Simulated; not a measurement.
# W2Mg2, PBE: a self-consistent calculation at fixed positions

Program: an electronic-structure code (development build), plane waves with its own PAW datasets. The cell matches entry 9015083 of the Crystallography Open Database, at 1.016 times its volume per atom.

## Input

Lengths are in Å, energies in eV and positions fractional. Keys for the starting density, mixing and convergence are left out.

```yaml
crystal:
  lattice:
    - [4.704658, 0.0, 0.0]
    - [0.0, 5.689821, 0.0]
    - [0.028489, 0.0, 4.945842]
  atoms:
    - { symbol: W, position: [0.0, 0.182, 0.25] }
    - { symbol: W, position: [0.0, 0.818, 0.75] }
    - { symbol: Mg, position: [0.5, 0.68, 0.25] }
    - { symbol: Mg, position: [0.5, 0.32, 0.75] }
kpoints:
  mp_grid: { grid: [4, 3, 4], shift: [0.0, 0.5, 0.0] }
magnetization:
  spin_polarized: false
scf:
  occupations: { method: fermi_dirac }
  lower_state_search: "off"
hamiltonian:
  pseudopotentials: { kind: paw }
  xc: pbe
basis:
  ecutwfc: 420
```

## Result

- Free energy: -24607.0894 eV per cell, -6151.7724 eV per atom (its zero depends on the PAW datasets)
- Energy extrapolated to zero smearing: -24606.9847 eV per cell
- Valence electrons: 48
- k-points at the start of the run: 20
- Spin: not polarised

Electrons near each atom are the smooth valence density's integral over a sphere (radii in Å: W 1.40, Mg 1.40). The spheres may overlap, only waves up to 11 Å⁻¹ are summed, and the values aren't ionic charges.

| Atom | Electrons |
|---|---|
| W 1 | 11.73 |
| W 2 | 11.73 |
| Mg 3 | 8.63 |
| Mg 4 | 8.63 |

Long-wave Fourier components of the smooth valence density, as its integral over the cell times exp(-iG·r), in electrons:

| h k l | d, Å | Re | Im |
|---|---|---|---|
| 0 1 0 | 5.690 | 2.13 | 0.00 |
| 1 0 0 | 4.705 | 4.30 | 0.00 |
| 0 1 1 | 3.733 | -2.21 | 0.00 |
| 0 1 -1 | 3.733 | 2.21 | 0.00 |
| 1 1 0 | 3.626 | 13.8 | 0.00 |
| 1 -1 0 | 3.626 | 13.8 | 0.00 |
| 1 1 1 | 2.930 | -25.2 | 0.00 |
| 1 -1 1 | 2.930 | 25.2 | 0.00 |
| 1 1 -1 | 2.918 | 25.1 | 0.00 |
| 1 -1 -1 | 2.918 | -25.1 | 0.00 |
| 0 2 0 | 2.845 | -17.4 | 0.00 |
| 0 0 2 | 2.473 | -24.0 | 0.00 |
| 0 2 1 | 2.466 | -18.3 | 0.00 |
| 0 2 -1 | 2.466 | 18.3 | 0.00 |

This state isn't known to be the ground state.
